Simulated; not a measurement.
# Rb2Hg2F6, a composed functional: a self-consistent calculation at fixed positions

Program: an electronic-structure code (development build), plane waves with its own PAW datasets. The cell is strained, with displaced atoms. It was generated, and needn't be a real material.

## Input

Lengths are in Å, energies in eV and positions fractional. Keys for the starting density, mixing and convergence are left out.

```yaml
crystal:
  lattice:
    - [4.373893, -0.004432, -4.376239]
    - [-0.005585, 4.377192, -0.001152]
    - [4.386316, -0.006737, 4.388662]
  atoms:
    - { symbol: Rb, position: [0.993745, 0.002662, 0.995356] }
    - { symbol: Rb, position: [0.503481, 0.021742, 0.510215] }
    - { symbol: Hg, position: [0.999908, 0.483094, 0.49134] }
    - { symbol: Hg, position: [0.511314, 0.484754, 0.005459] }
    - { symbol: F, position: [0.23871, 0.497608, 0.741285] }
    - { symbol: F, position: [0.759004, 0.50824, 0.267021] }
    - { symbol: F, position: [0.983653, 0.98399, 0.497821] }
    - { symbol: F, position: [0.50104, 0.025331, 0.991984] }
    - { symbol: F, position: [0.273042, 0.491172, 0.256191] }
    - { symbol: F, position: [0.756338, 0.506001, 0.74794] }
kpoints:
  mp_grid: { grid: [3, 4, 3], shift: [0.5, 0.5, 0.0] }
magnetization:
  spin_polarized: false
scf:
  occupations: { method: methfessel_paxton, width: 0.2293 }
  lower_state_search: "off"
hamiltonian:
  pseudopotentials: { kind: paw }
  xc: { exchange: { b88: 0.13, rpw86: 0.87 }, correlation: lyp }
basis:
  ecutwfc: 420
```

## Result

- Free energy: -39245.9083 eV per cell, -3924.5908 eV per atom (its zero depends on the PAW datasets)
- Energy extrapolated to zero smearing: -39245.9084 eV per cell
- Valence electrons: 100
- k-points at the start of the run: 18
- Spin: not polarised

Electrons near each atom are the smooth valence density's integral over a sphere (radii in Å: Rb 1.40, Hg 1.40, F 0.96). The spheres may overlap, only waves up to 11 Å⁻¹ are summed, and the values aren't ionic charges.

| Atom | Electrons |
|---|---|
| Rb 1 | 7.43 |
| Rb 2 | 7.44 |
| Hg 3 | 18.71 |
| Hg 4 | 18.64 |
| F 5 | 6.69 |
| F 6 | 6.73 |
| F 7 | 6.71 |
| F 8 | 6.72 |
| F 9 | 6.70 |
| F 10 | 6.70 |

Long-wave Fourier components of the smooth valence density, as the integral over the cell of the density times exp(-iG·r), in electrons:

| h k l | d, Å | Re | Im |
|---|---|---|---|
| 0 0 1 | 6.205 | -1.45 | -0.57 |
| 1 0 0 | 6.187 | 0.17 | 2.47 |
| 1 0 -1 | 4.382 | -32.0 | 0.11 |
| 1 0 1 | 4.380 | -31.9 | 0.76 |
| 0 1 0 | 4.377 | -32.0 | -4.28 |
| 0 1 -1 | 3.580 | 1.40 | -2.65 |
| 1 -1 0 | 3.576 | 0.81 | -2.12 |
| 0 1 1 | 3.573 | 1.03 | 1.08 |
| 1 1 0 | 3.571 | -0.97 | 1.95 |
| 0 0 2 | 3.102 | 23.1 | 1.82 |
| 1 -1 1 | 3.100 | 22.8 | -5.10 |
| 1 1 -1 | 3.098 | 23.2 | 2.05 |
| 1 -1 -1 | 3.096 | 22.7 | -1.78 |
| 2 0 0 | 3.094 | 23.1 | 1.30 |

This state isn't known to be the ground state.
